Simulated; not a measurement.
# YRu2Si2, a composed functional: a self-consistent calculation at fixed positions

Program: an electronic-structure code (development build), plane waves with its own PAW datasets. The cell is a known structure type with other elements put in, at an estimated volume. It was generated, and needn't be a real material.

## Input

Lengths are in Å, energies in eV and positions fractional. Keys for the starting density, mixing and convergence are left out.

```yaml
crystal:
  lattice:
    - [0.0, 4.199032, 0.0]
    - [4.199032, 0.0, 0.0]
    - [2.099516, 2.099516, -4.88827]
  atoms:
    - { symbol: "Y", position: [0.0, 0.0, 0.0] }
    - { symbol: Ru, position: [0.75, 0.25, 0.5] }
    - { symbol: Ru, position: [0.25, 0.75, 0.5] }
    - { symbol: Si, position: [0.371, 0.371, 0.258] }
    - { symbol: Si, position: [0.629, 0.629, 0.742] }
kpoints:
  mp_grid: { grid: [3, 3, 3], shift: [0, 0, 0] }
magnetization:
  spin_polarized: false
scf:
  occupations: { method: fermi_dirac }
hamiltonian:
  pseudopotentials: { kind: paw }
  xc:
    exchange: pbe
    correlation: pbe
    exx: { coeff: 0.357, omega: 0.26 }
basis:
  ecutwfc: 420
```

## Result

The hybrid ran on the mesh above. Its free energy and density were then corrected to a 5×5×4 mesh, by adding the change that a PBE run showed between the two meshes.

- Free energy: -16892.6608 eV per cell, -3378.5322 eV per atom (its zero depends on the PAW datasets)
- Valence electrons: 51
- k-points at the start of the run: 6
- Spin: not polarised

Electrons near each atom are the smooth valence density's integral over a sphere (radii in Å: Y 1.40, Ru 1.40, Si 1.40). The spheres may overlap, only waves up to 11 Å⁻¹ are summed, and the values aren't ionic charges.

| Atom | Electrons |
|---|---|
| Y 1 | 8.72 |
| Ru 2 | 15.43 |
| Ru 3 | 15.43 |
| Si 4 | 3.84 |
| Si 5 | 3.84 |

Long-wave Fourier components of the smooth valence density, as its integral over the cell times exp(-iG·r), in electrons:

| h k l | d, Å | Re | Im |
|---|---|---|---|
| 0 0 1 | 4.888 | -18.7 | 0.00 |
| 0 1 0 | 3.858 | 4.11 | 0.00 |
| 0 1 1 | 3.858 | 4.11 | 0.00 |
| 1 0 0 | 3.858 | 4.11 | 0.00 |
| 1 0 1 | 3.858 | 4.11 | 0.00 |
| 1 1 1 | 2.969 | -12.0 | 0.00 |
| 1 -1 0 | 2.969 | -12.0 | 0.00 |
| 0 1 2 | 2.575 | 5.19 | 0.00 |
| 0 1 -1 | 2.575 | 5.19 | 0.00 |
| 1 0 2 | 2.575 | 5.19 | 0.00 |
| 1 0 -1 | 2.575 | 5.19 | 0.00 |
| 1 1 0 | 2.538 | 20.3 | 0.00 |
| 1 1 2 | 2.538 | 20.3 | 0.00 |
| 1 -1 1 | 2.538 | 20.3 | 0.00 |

This state isn't known to be the ground state.
